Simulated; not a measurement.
# PClBa2, a composed functional: a self-consistent calculation at fixed positions

Program: an electronic-structure code (development build), plane waves with its own PAW datasets. The cell is strained, with displaced atoms. It was generated, and needn't be a real material.

## Input

Lengths are in Å, energies in eV and positions fractional. Keys for the starting density, mixing and convergence are left out.

```yaml
crystal:
  lattice:
    - [2.305839, 3.994491, 0.000304]
    - [-2.306283, 3.994747, 3.7e-05]
    - [-2.305699, 1.331987, 7.541497]
  atoms:
    - { symbol: P, position: [0.558351, 0.068747, 0.481061] }
    - { symbol: Cl, position: [0.054359, 0.997093, 0.998894] }
    - { symbol: Ba, position: [0.235569, 0.434764, 0.715392] }
    - { symbol: Ba, position: [0.806289, 0.500258, 0.278864] }
kpoints:
  mp_grid: { grid: [3, 3, 1], shift: [0, 0, 0] }
magnetization:
  spin_polarized: false
scf:
  occupations: { method: gaussian, width: 0.1632 }
hamiltonian:
  pseudopotentials: { kind: paw }
  xc: { preset: r2scan0, exx: 0.324 }
basis:
  ecutwfc: 500
```

## Result

The hybrid ran on the mesh above. Its free energy and density were then corrected to a 5×5×3 mesh, by adding the change that an r2SCAN run showed between the two meshes.

- Free energy: -13779.0321 eV per cell, -3444.7580 eV per atom (its zero depends on the PAW datasets)
- Valence electrons: 32
- k-points at the start of the run: 5
- Spin: not polarised

Electrons near each atom are the smooth valence density's integral over a sphere (radii in Å: P 1.39, Cl 1.28, Ba 1.40). The spheres may overlap, only waves up to 11 Å⁻¹ are summed, and the values aren't ionic charges.

| Atom | Electrons |
|---|---|
| P 1 | 4.59 |
| Cl 2 | 6.25 |
| Ba 3 | 7.39 |
| Ba 4 | 7.38 |

Long-wave Fourier components of the smooth valence density, as its integral over the cell times exp(-iG·r), in electrons:

| h k l | d, Å | Re | Im |
|---|---|---|---|
| 0 0 1 | 7.542 | -1.49 | -0.58 |
| 1 1 0 | 3.934 | -1.79 | 0.43 |
| 0 1 1 | 3.934 | 5.78 | 1.96 |
| 1 0 0 | 3.933 | 3.90 | -0.82 |
| 0 0 2 | 3.771 | -1.55 | 0.41 |
| 1 1 1 | 3.767 | -1.18 | -3.99 |
| 0 1 0 | 3.767 | -2.01 | -3.03 |
| 1 0 -1 | 3.766 | -2.64 | -1.50 |
| 1 0 1 | 3.263 | 13.2 | -2.69 |
| 1 1 -1 | 3.263 | 12.8 | -2.71 |
| 0 1 2 | 3.263 | 12.6 | 1.18 |
| 1 1 2 | 2.995 | 6.85 | 0.38 |
| 0 1 -1 | 2.995 | 1.88 | 0.93 |
| 1 0 -2 | 2.994 | 2.91 | -0.48 |

This state isn't known to be the ground state.
